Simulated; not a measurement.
# TbN, HSE06: a self-consistent calculation at fixed positions

Program: an electronic-structure code (development build), plane waves with its own PAW datasets. The cell is a known structure type with other elements put in, at an estimated volume. It was generated, and needn't be a real material.

## Input

Lengths are in Å, energies in eV and positions fractional. Keys for the starting density, mixing and convergence are left out.

```yaml
crystal:
  lattice:
    - [0.0, 2.486437, 2.486437]
    - [2.486437, 0.0, 2.486437]
    - [2.486437, 2.486437, 0.0]
  atoms:
    - { symbol: Tb, position: [0.0, 0.0, 0.0], spin: 6.0 }
    - { symbol: "N", position: [0.5, 0.5, 0.5] }
kpoints:
  mp_grid: { grid: [4, 4, 4], shift: [0, 0, 0] }
magnetization:
  spin_polarized: true
scf:
  occupations: { method: fermi_dirac }
hamiltonian:
  pseudopotentials: { kind: paw }
  xc: hse06
basis:
  ecutwfc: 420
```

## Result

The hybrid ran on the mesh above. Its free energy and density were then corrected to a 6×6×6 mesh, by adding the change that a PBE run showed between the two meshes.

- Free energy: -10332.7543 eV per cell, -5166.3772 eV per atom (its zero depends on the PAW datasets)
- Valence electrons: 24
- k-points at the start of the run: 8
- Spin: collinear
- Total spin moment of the cell: about 6.0 μB

Electrons near each atom are the smooth valence density's integral over a sphere (radii in Å: Tb 1.40, N 1.02). The spheres may overlap, only waves up to 11 Å⁻¹ are summed, and the values aren't ionic charges. The spin moments are the program's own, from other spheres that don't overlap.

| Atom | Electrons | Spin moment, μB |
|---|---|---|
| Tb 1 | 16.78 | 5.97 |
| N 2 | 4.85 | -0.07 |

Long-wave Fourier components of the smooth valence density, as its integral over the cell times exp(-iG·r), in electrons:

| h k l | d, Å | Re | Im |
|---|---|---|---|
| 0 0 1 | 2.871 | 7.72 | 0.00 |
| 0 1 0 | 2.871 | 7.72 | 0.00 |
| 1 0 0 | 2.871 | 7.72 | 0.00 |
| 1 1 1 | 2.871 | 7.72 | 0.00 |
| 0 1 1 | 2.486 | 12.7 | 0.00 |
| 1 0 1 | 2.486 | 12.7 | 0.00 |
| 1 1 0 | 2.486 | 12.7 | 0.00 |
| 0 1 -1 | 1.758 | 7.75 | 0.00 |
| 1 0 -1 | 1.758 | 7.75 | 0.00 |
| 1 1 2 | 1.758 | 7.75 | 0.00 |
| 1 2 1 | 1.758 | 7.75 | 0.00 |
| 1 -1 0 | 1.758 | 7.75 | 0.00 |
| 2 1 1 | 1.758 | 7.75 | 0.00 |
| 0 1 2 | 1.499 | 3.68 | 0.00 |

This state isn't known to be the ground state. A hybrid can settle in a wrong state on a partly filled d or f shell, so these values are doubtful.
